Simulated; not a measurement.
# Fe3Ho3Ge3, a composed functional: a self-consistent calculation at fixed positions

Program: an electronic-structure code (development build), plane waves with its own PAW datasets. The cell is a known structure type with other elements put in, at an estimated volume. It was generated, and needn't be a real material.

## Input

Lengths are in Å, energies in eV and positions fractional. Keys for the starting density, mixing and convergence are left out.

```yaml
crystal:
  lattice:
    - [3.420989, 5.925323, 0.0]
    - [-3.420989, 5.925323, 0.0]
    - [0.0, 0.0, 4.044981]
  atoms:
    - { symbol: Fe, position: [0.3333, 0.3334, 0.5] }
    - { symbol: Fe, position: [0.6667, 0.6666, 0.5] }
    - { symbol: Fe, position: [0.0, 0.0, 0.0] }
    - { symbol: Ho, position: [0.5845, 0.4155, 0.0] }
    - { symbol: Ho, position: [0.4155, 0.0, 0.0] }
    - { symbol: Ho, position: [0.0, 0.5845, 0.0] }
    - { symbol: Ge, position: [0.2471, 0.7529, 0.5] }
    - { symbol: Ge, position: [0.7529, 0.0, 0.5] }
    - { symbol: Ge, position: [0.0, 0.2471, 0.5] }
kpoints:
  mp_grid: { grid: [3, 3, 5], shift: [0.0, 0.0, 0.5] }
magnetization:
  spin_polarized: false
scf:
  occupations: { method: fermi_dirac, width: 0.02 }
hamiltonian:
  pseudopotentials: { kind: paw }
  xc: { exchange: r2scan, correlation: pbe }
basis:
  ecutwfc: 500
```

## Result

- Free energy: -60340.4242 eV per cell, -6704.4916 eV per atom (its zero depends on the PAW datasets)
- Energy extrapolated to zero smearing: -60340.3868 eV per cell
- Valence electrons: 153
- k-points at the start of the run: 23 (the crystal's symmetry wasn't imposed)
- Spin: not polarised

Electrons near each atom are the smooth valence density's integral over a sphere (radii in Å: Fe 1.40, Ho 1.40, Ge 1.40). The spheres may overlap, only waves up to 11 Å⁻¹ are summed, and the values aren't ionic charges.

| Atom | Electrons |
|---|---|
| Fe 1 | 15.71 |
| Fe 2 | 15.71 |
| Fe 3 | 15.77 |
| Ho 4 | 18.98 |
| Ho 5 | 18.98 |
| Ho 6 | 18.98 |
| Ge 7 | 13.01 |
| Ge 8 | 13.00 |
| Ge 9 | 13.01 |

Long-wave Fourier components of the smooth valence density, as its integral over the cell times exp(-iG·r), in electrons:

| h k l | d, Å | Re | Im |
|---|---|---|---|
| 0 1 0 | 5.925 | -0.30 | 0.00 |
| 1 0 0 | 5.925 | -0.29 | 0.00 |
| 1 1 0 | 5.925 | -0.29 | 0.00 |
| 0 0 1 | 4.045 | 1.29 | 0.00 |
| 1 -1 0 | 3.421 | 8.76 | -7.28 |
| 1 2 0 | 3.421 | 8.76 | -7.29 |
| 2 1 0 | 3.421 | 8.76 | 7.28 |
| 0 1 1 | 3.341 | 3.29 | 0.00 |
| 0 1 -1 | 3.341 | 3.30 | 0.00 |
| 1 0 1 | 3.341 | 3.27 | 0.00 |
| 1 0 -1 | 3.341 | 3.27 | 0.00 |
| 1 1 1 | 3.341 | 3.28 | 0.00 |
| 1 1 -1 | 3.341 | 3.28 | 0.00 |
| 0 2 0 | 2.963 | 16.8 | 0.01 |

This state isn't known to be the ground state.
